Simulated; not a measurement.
# Cl2Sb2Ca2, BLYP: a self-consistent calculation at fixed positions

Program: an electronic-structure code (development build), plane waves with its own PAW datasets. The cell is a known structure type with other elements put in, at an estimated volume. It was generated, and needn't be a real material.

## Input

Lengths are in Å, energies in eV and positions fractional. Keys for the starting density, mixing and convergence are left out.

```yaml
crystal:
  lattice:
    - [4.219031, 0.0, 0.0]
    - [0.0, 4.219031, 0.0]
    - [0.0, 0.0, 7.504036]
  atoms:
    - { symbol: Cl, position: [0.25, 0.25, 0.6495] }
    - { symbol: Cl, position: [0.75, 0.75, 0.3505] }
    - { symbol: Sb, position: [0.75, 0.25, 0.0] }
    - { symbol: Sb, position: [0.25, 0.75, 0.0] }
    - { symbol: Ca, position: [0.25, 0.25, 0.1949] }
    - { symbol: Ca, position: [0.75, 0.75, 0.8051] }
kpoints:
  mp_grid: { grid: [4, 4, 3], shift: [0.0, 0.0, 0.5] }
magnetization:
  spin_polarized: false
scf:
  occupations: { method: fermi_dirac }
  lower_state_search: "off"
hamiltonian:
  pseudopotentials: { kind: paw }
  xc: blyp
basis:
  ecutwfc: 420
```

## Result

- Free energy: -18815.6197 eV per cell, -3135.9366 eV per atom (its zero depends on the PAW datasets)
- Energy extrapolated to zero smearing: -18815.5585 eV per cell
- Valence electrons: 64
- k-points at the start of the run: 12
- Spin: not polarised

Electrons near each atom are the smooth valence density's integral over a sphere (radii in Å: Cl 1.28, Sb 1.40, Ca 1.40). The spheres may overlap, only waves up to 11 Å⁻¹ are summed, and the values aren't ionic charges.

| Atom | Electrons |
|---|---|
| Cl 1 | 6.20 |
| Cl 2 | 6.20 |
| Sb 3 | 13.64 |
| Sb 4 | 13.64 |
| Ca 5 | 9.03 |
| Ca 6 | 9.03 |

Long-wave Fourier components of the smooth valence density, as its integral over the cell times exp(-iG·r), in electrons:

| h k l | d, Å | Re | Im |
|---|---|---|---|
| 0 0 1 | 7.504 | 25.6 | 0.00 |
| 0 0 2 | 3.752 | 8.01 | 0.00 |
| 0 1 1 | 3.678 | -5.05 | 0.00 |
| 0 1 -1 | 3.678 | 5.05 | 0.00 |
| 1 0 1 | 3.678 | -5.05 | 0.00 |
| 1 0 -1 | 3.678 | 5.05 | 0.00 |
| 1 1 0 | 2.983 | -0.39 | 0.00 |
| 1 -1 0 | 2.983 | 0.39 | 0.00 |
| 0 1 2 | 2.804 | -13.1 | 0.00 |
| 0 1 -2 | 2.804 | 13.1 | 0.00 |
| 1 0 2 | 2.804 | -13.1 | 0.00 |
| 1 0 -2 | 2.804 | 13.1 | 0.00 |
| 1 1 1 | 2.772 | 16.8 | 0.00 |
| 1 1 -1 | 2.772 | 16.8 | 0.00 |

This state isn't known to be the ground state.
